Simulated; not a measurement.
# MnGa4Ti2, PBE: a self-consistent calculation at fixed positions

Program: an electronic-structure code (development build), plane waves with its own PAW datasets. The cell is a known structure type with other elements put in, then strained and with its atoms displaced. It was generated, and needn't be a real material.

## Input

Lengths are in Å, energies in eV and positions fractional. Keys for the starting density, mixing and convergence are left out.

```yaml
crystal:
  lattice:
    - [-3.124274, 3.145253, 2.579318]
    - [3.148372, -3.130849, 2.591184]
    - [3.165205, 3.171779, -2.561689]
  atoms:
    - { symbol: Mn, position: [0.988929, 0.985037, 0.023382] }
    - { symbol: Ga, position: [0.294904, 0.30308, 0.560663] }
    - { symbol: Ga, position: [0.28185, 0.732047, 0.946711] }
    - { symbol: Ga, position: [0.702076, 0.69198, 0.385987] }
    - { symbol: Ga, position: [0.714226, 0.286254, 0.943049] }
    - { symbol: Ti, position: [0.75177, 0.235648, 0.536461] }
    - { symbol: Ti, position: [0.209638, 0.722608, 0.446084] }
kpoints:
  mp_grid: { grid: [5, 5, 4], shift: [0.5, 0.0, 0.5] }
magnetization:
  spin_polarized: false
scf:
  occupations: { method: gaussian, width: 0.0486 }
  lower_state_search: "off"
hamiltonian:
  pseudopotentials: { kind: paw }
  xc: pbe
basis:
  ecutwfc: 420
```

## Result

- Free energy: -24028.6635 eV per cell, -3432.6662 eV per atom (its zero depends on the PAW datasets)
- Energy extrapolated to zero smearing: -24028.6567 eV per cell
- Valence electrons: 91
- k-points at the start of the run: 50
- Spin: not polarised

Electrons near each atom are the smooth valence density's integral over a sphere (radii in Å: Mn 1.40, Ga 1.40, Ti 1.40). The spheres may overlap, only waves up to 11 Å⁻¹ are summed, and the values aren't ionic charges.

| Atom | Electrons |
|---|---|
| Mn 1 | 14.34 |
| Ga 2 | 12.46 |
| Ga 3 | 12.41 |
| Ga 4 | 12.28 |
| Ga 5 | 12.63 |
| Ti 6 | 11.56 |
| Ti 7 | 11.38 |

Long-wave Fourier components of the smooth valence density, as its integral over the cell times exp(-iG·r), in electrons:

| h k l | d, Å | Re | Im |
|---|---|---|---|
| 0 0 1 | 4.494 | -3.54 | 1.43 |
| 1 -1 0 | 4.437 | -4.60 | -1.65 |
| 0 1 0 | 4.018 | 0.68 | 1.10 |
| 1 0 0 | 4.012 | 4.03 | 1.03 |
| 0 1 -1 | 3.990 | -0.10 | 4.67 |
| 1 0 -1 | 3.982 | 5.35 | 4.93 |
| 1 -1 1 | 3.158 | -7.23 | -10.9 |
| 1 -1 -1 | 3.156 | -6.23 | 7.83 |
| 1 1 -1 | 2.585 | 28.4 | -8.38 |
| 0 1 1 | 2.499 | 23.1 | 1.79 |
| 1 0 1 | 2.498 | 12.7 | -0.79 |
| 0 1 -2 | 2.479 | 22.8 | 2.27 |
| 1 0 -2 | 2.477 | 12.0 | 1.31 |
| 1 -2 0 | 2.474 | 10.4 | 0.23 |

This state isn't known to be the ground state.
